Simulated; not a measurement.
# Br4, a composed functional: a self-consistent calculation at fixed positions

Program: an electronic-structure code (development build), plane waves with its own PAW datasets. The cell matches entry 9013119 of the Crystallography Open Database, at 0.973 times its volume per atom.

## Input

Lengths are in Å, energies in eV and positions fractional. Keys for the starting density, mixing and convergence are left out.

```yaml
crystal:
  lattice:
    - [3.333201, 2.301799, 0.0]
    - [3.333201, -2.301799, 0.0]
    - [0.0, 0.0, -8.624548]
  atoms:
    - { symbol: Br, position: [0.1349, 0.8651, 0.8901] }
    - { symbol: Br, position: [0.3651, 0.6349, 0.3901] }
    - { symbol: Br, position: [0.8651, 0.1349, 0.1099] }
    - { symbol: Br, position: [0.6349, 0.3651, 0.6099] }
kpoints:
  mp_grid: { grid: [5, 5, 2], shift: [0.0, 0.0, 0.5] }
magnetization:
  spin_polarized: false
scf:
  occupations: { method: cold, width: 0.0712 }
  lower_state_search: "off"
hamiltonian:
  pseudopotentials: { kind: paw }
  xc: { exchange: { rpbe: 0.58, pbe: 0.42 }, correlation: lda }
basis:
  ecutwfc: 420
```

## Result

- Free energy: -11305.8597 eV per cell, -2826.4649 eV per atom (its zero depends on the PAW datasets)
- Energy extrapolated to zero smearing: -11305.8597 eV per cell
- Valence electrons: 28
- k-points at the start of the run: 9
- Spin: not polarised

Electrons near each atom are the smooth valence density's integral over a sphere (radii in Å: Br 1.40). The spheres may overlap, only waves up to 11 Å⁻¹ are summed, and the values aren't ionic charges.

| Atom | Electrons |
|---|---|
| Br 1 | 6.07 |
| Br 2 | 6.07 |
| Br 3 | 6.07 |
| Br 4 | 6.07 |

Long-wave Fourier components of the smooth valence density, as its integral over the cell times exp(-iG·r), in electrons:

| h k l | d, Å | Re | Im |
|---|---|---|---|
| 0 0 2 | 4.312 | 3.44 | 0.00 |
| 1 0 1 | 3.468 | 7.10 | 0.00 |
| 1 0 -1 | 3.468 | 7.10 | 0.00 |
| 0 1 1 | 3.468 | 7.10 | 0.00 |
| 0 1 -1 | 3.468 | 7.10 | 0.00 |
| 1 1 0 | 3.333 | 12.9 | 0.00 |
| 0 1 2 | 2.846 | -7.56 | 0.00 |
| 0 1 -2 | 2.846 | 7.56 | 0.00 |
| 1 0 2 | 2.846 | 7.56 | 0.00 |
| 1 0 -2 | 2.846 | -7.56 | 0.00 |
| 1 1 2 | 2.637 | 1.70 | 0.00 |
| 1 1 -2 | 2.637 | 1.70 | 0.00 |
| 1 -1 0 | 2.302 | -0.57 | 0.00 |
| 0 1 3 | 2.290 | -2.25 | 0.00 |

This state isn't known to be the ground state.
